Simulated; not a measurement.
# VKNa2O2, HSE06: a self-consistent calculation at fixed positions

Program: an electronic-structure code (development build), plane waves with its own PAW datasets. The cell is a known structure type with other elements put in, at an estimated volume. It was generated, and needn't be a real material.

## Input

Lengths are in Å, energies in eV and positions fractional. Keys for the starting density, mixing and convergence are left out.

```yaml
crystal:
  lattice:
    - [0.0, 4.287055, 0.0]
    - [4.287055, 0.0, 0.0]
    - [2.143527, 2.143527, -5.395229]
  atoms:
    - { symbol: V, position: [0.0, 0.0, 0.0], spin: 2.0 }
    - { symbol: K, position: [0.581, 0.581, 0.838] }
    - { symbol: Na, position: [0.266, 0.766, 0.468] }
    - { symbol: Na, position: [0.766, 0.266, 0.468] }
    - { symbol: O, position: [0.833, 0.833, 0.334] }
    - { symbol: O, position: [0.159, 0.159, 0.682] }
kpoints:
  mp_grid: { grid: [5, 5, 4], shift: [0, 0, 0] }
magnetization:
  spin_polarized: true
scf:
  occupations: { method: fermi_dirac, width: 0.0519 }
hamiltonian:
  pseudopotentials: { kind: paw }
  xc: hse06
basis:
  ecutwfc: 420
```

## Result

- Free energy: -8559.4044 eV per cell, -1426.5674 eV per atom (its zero depends on the PAW datasets)
- Energy extrapolated to zero smearing: -8559.4043 eV per cell
- Valence electrons: 52
- k-points at the start of the run: 33
- Spin: collinear
- Total spin moment of the cell: about 2.0 μB

Electrons near each atom are the smooth valence density's integral over a sphere (radii in Å: V 1.40, K 1.40, Na 1.40, O 0.95). The spheres may overlap, only waves up to 11 Å⁻¹ are summed, and the values aren't ionic charges. The spin moments are the program's own, from other spheres that don't overlap.

| Atom | Electrons | Spin moment, μB |
|---|---|---|
| V 1 | 13.15 | 1.25 |
| K 2 | 7.95 | 0.01 |
| Na 3 | 8.47 | 0.00 |
| Na 4 | 8.47 | 0.00 |
| O 5 | 5.76 | -0.05 |
| O 6 | 5.77 | -0.06 |

Long-wave Fourier components of the smooth valence density, as its integral over the cell times exp(-iG·r), in electrons:

| h k l | d, Å | Re | Im |
|---|---|---|---|
| 0 0 1 | 5.395 | -5.81 | 3.16 |
| 0 1 0 | 3.984 | 9.88 | 3.20 |
| 0 1 1 | 3.984 | 9.88 | -3.20 |
| 1 0 0 | 3.984 | 9.88 | 3.20 |
| 1 0 1 | 3.984 | 9.88 | -3.20 |
| 1 -1 0 | 3.031 | 9.14 | 0.00 |
| 1 1 1 | 3.031 | 9.14 | 0.00 |
| 0 1 2 | 2.756 | -0.97 | -3.98 |
| 0 1 -1 | 2.756 | -0.96 | 3.98 |
| 1 0 2 | 2.756 | -0.97 | -3.98 |
| 1 0 -1 | 2.756 | -0.96 | 3.98 |
| 0 0 2 | 2.698 | 12.7 | 9.60 |
| 1 -1 1 | 2.643 | 18.3 | 6.53 |
| 1 -1 -1 | 2.643 | 18.3 | -6.53 |

This state isn't known to be the ground state. A hybrid can settle in a wrong state on a partly filled d or f shell, so these values are doubtful.
